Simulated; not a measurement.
# Zr2Ge2Rh2, r2SCAN: a self-consistent calculation at fixed positions

Program: an electronic-structure code (development build), plane waves with its own PAW datasets. The cell is a known structure type with other elements put in, at an estimated volume. It was generated, and needn't be a real material.

## Input

Lengths are in Å, energies in eV and positions fractional. Keys for the starting density, mixing and convergence are left out.

```yaml
crystal:
  lattice:
    - [-2.10438628, 3.44449193, 3.58392848]
    - [4.20877155, 0.0, 0.0]
    - [2.10438628, 3.44449193, -3.58392848]
  atoms:
    - { symbol: Zr, position: [0.5913, 0.5913, 0.4087] }
    - { symbol: Zr, position: [0.2201, 0.7201, 0.7799] }
    - { symbol: Ge, position: [0.64643, 0.32323, 0.99997] }
    - { symbol: Ge, position: [3.0e-05, 0.32323, 0.35357] }
    - { symbol: Rh, position: [0.2028, 0.0, 0.2028] }
    - { symbol: Rh, position: [0.7972, 0.0, 0.7972] }
kpoints:
  mp_grid: { grid: [4, 5, 4], shift: [0.0, 0.0, 0.0] }
magnetization:
  spin_polarized: false
scf:
  occupations: { method: fermi_dirac }
  lower_state_search: "off"
hamiltonian:
  pseudopotentials: { kind: paw }
  xc: r2scan
basis:
  ecutwfc: 500
```

## Result

- Free energy: -29831.2584 eV per cell, -4971.8764 eV per atom (its zero depends on the PAW datasets)
- Energy extrapolated to zero smearing: -29831.1836 eV per cell
- Valence electrons: 86
- k-points at the start of the run: 27
- Spin: not polarised

Electrons near each atom are the smooth valence density's integral over a sphere (radii in Å: Zr 1.40, Ge 1.40, Rh 1.40). The spheres may overlap, only waves up to 11 Å⁻¹ are summed, and the values aren't ionic charges.

| Atom | Electrons |
|---|---|
| Zr 1 | 9.88 |
| Zr 2 | 9.92 |
| Ge 3 | 13.45 |
| Ge 4 | 13.45 |
| Rh 5 | 16.54 |
| Rh 6 | 16.54 |

Long-wave Fourier components of the smooth valence density, as its integral over the cell times exp(-iG·r), in electrons:

| h k l | d, Å | Re | Im |
|---|---|---|---|
| 0 0 1 | 4.967 | 7.18 | -5.60 |
| 1 0 0 | 4.967 | 7.18 | 5.60 |
| 0 1 0 | 3.629 | 7.93 | -8.28 |
| 1 -1 -1 | 3.629 | 7.92 | -8.28 |
| 0 1 1 | 3.591 | -2.32 | 0.00 |
| 1 -1 0 | 3.591 | -2.32 | 0.00 |
| 1 0 -1 | 3.584 | 8.01 | 7.88 |
| 1 0 1 | 3.445 | -18.9 | 0.00 |
| 1 -1 -2 | 2.537 | 16.2 | -8.74 |
| 0 1 -1 | 2.537 | 16.2 | -8.74 |
| 1 1 0 | 2.537 | 16.2 | -8.74 |
| 2 -1 -1 | 2.537 | 16.2 | -8.74 |
| 0 1 2 | 2.498 | -14.9 | -16.4 |
| 1 1 1 | 2.498 | -14.9 | 16.4 |

This state isn't known to be the ground state.
